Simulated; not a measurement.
# Sn2Au2Mg2, r2SCAN: a self-consistent calculation at fixed positions

Program: an electronic-structure code (development build), plane waves with its own PAW datasets. The cell is strained, with displaced atoms. It was generated, and needn't be a real material.

## Input

Lengths are in Å, energies in eV and positions fractional. Keys for the starting density, mixing and convergence are left out.

```yaml
crystal:
  lattice:
    - [-3.340518, 6.414176, 3.003948]
    - [3.259914, -0.108673, 3.14069]
    - [3.2855, 3.246709, -0.13426]
  atoms:
    - { symbol: Sn, position: [0.995959, 0.952976, 0.987833] }
    - { symbol: Sn, position: [0.501006, 0.553582, 0.920332] }
    - { symbol: Au, position: [0.111761, 0.401674, 0.217077] }
    - { symbol: Au, position: [0.627583, 0.89259, 0.268329] }
    - { symbol: Mg, position: [0.234945, 0.772929, 0.399646] }
    - { symbol: Mg, position: [0.780318, 0.214768, 0.466312] }
kpoints:
  mp_grid: { grid: [3, 5, 5], shift: [0.5, 0.5, 0.5] }
magnetization:
  spin_polarized: false
scf:
  occupations: { method: cold, width: 0.1387 }
  lower_state_search: "off"
hamiltonian:
  pseudopotentials: { kind: paw }
  xc: r2scan
basis:
  ecutwfc: 500
```

## Result

- Free energy: -42258.5044 eV per cell, -7043.0841 eV per atom (its zero depends on the PAW datasets)
- Energy extrapolated to zero smearing: -42258.5050 eV per cell
- Valence electrons: 86
- k-points at the start of the run: 38
- Spin: not polarised

Electrons near each atom are the smooth valence density's integral over a sphere (radii in Å: Sn 1.40, Au 1.40, Mg 1.40). The spheres may overlap, only waves up to 11 Å⁻¹ are summed, and the values aren't ionic charges.

| Atom | Electrons |
|---|---|
| Sn 1 | 12.37 |
| Sn 2 | 12.28 |
| Au 3 | 18.13 |
| Au 4 | 18.05 |
| Mg 5 | 8.98 |
| Mg 6 | 9.14 |

Long-wave Fourier components of the smooth valence density, as its integral over the cell times exp(-iG·r), in electrons:

| h k l | d, Å | Re | Im |
|---|---|---|---|
| 1 0 0 | 7.379 | 3.79 | 1.54 |
| 1 0 1 | 3.987 | 0.64 | -9.63 |
| 0 1 1 | 3.900 | -3.06 | -0.19 |
| 0 1 0 | 3.890 | 2.52 | 6.83 |
| 0 0 1 | 3.839 | 5.64 | -28.5 |
| 1 -1 0 | 3.798 | -0.91 | 29.2 |
| 2 0 0 | 3.689 | 6.23 | -25.4 |
| 1 1 1 | 3.628 | 5.90 | 25.6 |
| 1 -1 -1 | 3.292 | 4.61 | -14.9 |
| 2 0 1 | 3.249 | 4.39 | 6.59 |
| 1 1 0 | 3.168 | 6.11 | 2.31 |
| 2 -1 0 | 3.025 | -8.77 | -2.07 |
| 1 0 -1 | 3.022 | 3.75 | 1.27 |
| 2 1 1 | 2.852 | -8.11 | 4.26 |

This state isn't known to be the ground state.
